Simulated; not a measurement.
# Ir6Mo2, r2SCAN: a self-consistent calculation at fixed positions

Program: an electronic-structure code (development build), plane waves with its own PAW datasets. The cell matches entry 1523680 of the Crystallography Open Database, at 0.989 times its volume per atom.

## Input

Lengths are in Å, energies in eV and positions fractional. Keys for the starting density, mixing and convergence are left out.

```yaml
crystal:
  lattice:
    - [2.733281, 4.73418, 0.0]
    - [-2.733281, 4.73418, 0.0]
    - [0.0, 0.0, 4.368667]
  atoms:
    - { symbol: Ir, position: [0.833, 0.833, 0.25] }
    - { symbol: Ir, position: [0.167, 0.666, 0.75] }
    - { symbol: Ir, position: [0.334, 0.833, 0.25] }
    - { symbol: Ir, position: [0.167, 0.167, 0.75] }
    - { symbol: Ir, position: [0.833, 0.334, 0.25] }
    - { symbol: Ir, position: [0.666, 0.167, 0.75] }
    - { symbol: Mo, position: [0.3333, 0.3334, 0.25] }
    - { symbol: Mo, position: [0.6666, 0.6667, 0.75] }
kpoints:
  mp_grid: { grid: [4, 4, 4], shift: [0.0, 0.0, 0.0] }
magnetization:
  spin_polarized: false
scf:
  occupations: { method: fermi_dirac, width: 0.0143 }
  lower_state_search: "off"
hamiltonian:
  pseudopotentials: { kind: paw }
  xc: r2scan
basis:
  ecutwfc: 500
```

## Result

- Free energy: -81630.3529 eV per cell, -10203.7941 eV per atom (its zero depends on the PAW datasets)
- Energy extrapolated to zero smearing: -81630.3504 eV per cell
- Valence electrons: 130
- k-points at the start of the run: 21
- Spin: not polarised

Electrons near each atom are the smooth valence density's integral over a sphere (radii in Å: Ir 1.40, Mo 1.40). The spheres may overlap, only waves up to 11 Å⁻¹ are summed, and the values aren't ionic charges.

| Atom | Electrons |
|---|---|
| Ir 1 | 16.32 |
| Ir 2 | 16.32 |
| Ir 3 | 16.32 |
| Ir 4 | 16.32 |
| Ir 5 | 16.32 |
| Ir 6 | 16.32 |
| Mo 7 | 12.92 |
| Mo 8 | 12.92 |

Long-wave Fourier components of the smooth valence density, as its integral over the cell times exp(-iG·r), in electrons:

| h k l | d, Å | Re | Im |
|---|---|---|---|
| 0 1 0 | 4.734 | 2.53 | 0.00 |
| 1 0 0 | 4.734 | 2.53 | 0.00 |
| 1 1 0 | 4.734 | 2.54 | 0.00 |
| 0 1 1 | 3.211 | 4.22 | 0.00 |
| 0 1 -1 | 3.211 | -4.22 | 0.00 |
| 1 0 1 | 3.211 | 4.22 | 0.00 |
| 1 0 -1 | 3.211 | -4.22 | 0.00 |
| 1 1 1 | 3.211 | -4.22 | 0.00 |
| 1 1 -1 | 3.211 | 4.22 | 0.00 |
| 1 -1 0 | 2.733 | -4.25 | 0.01 |
| 1 2 0 | 2.733 | -4.25 | 0.00 |
| 2 1 0 | 2.733 | -4.25 | 0.00 |
| 0 2 0 | 2.367 | -28.0 | 0.00 |
| 2 0 0 | 2.367 | -28.0 | 0.00 |

This state isn't known to be the ground state.
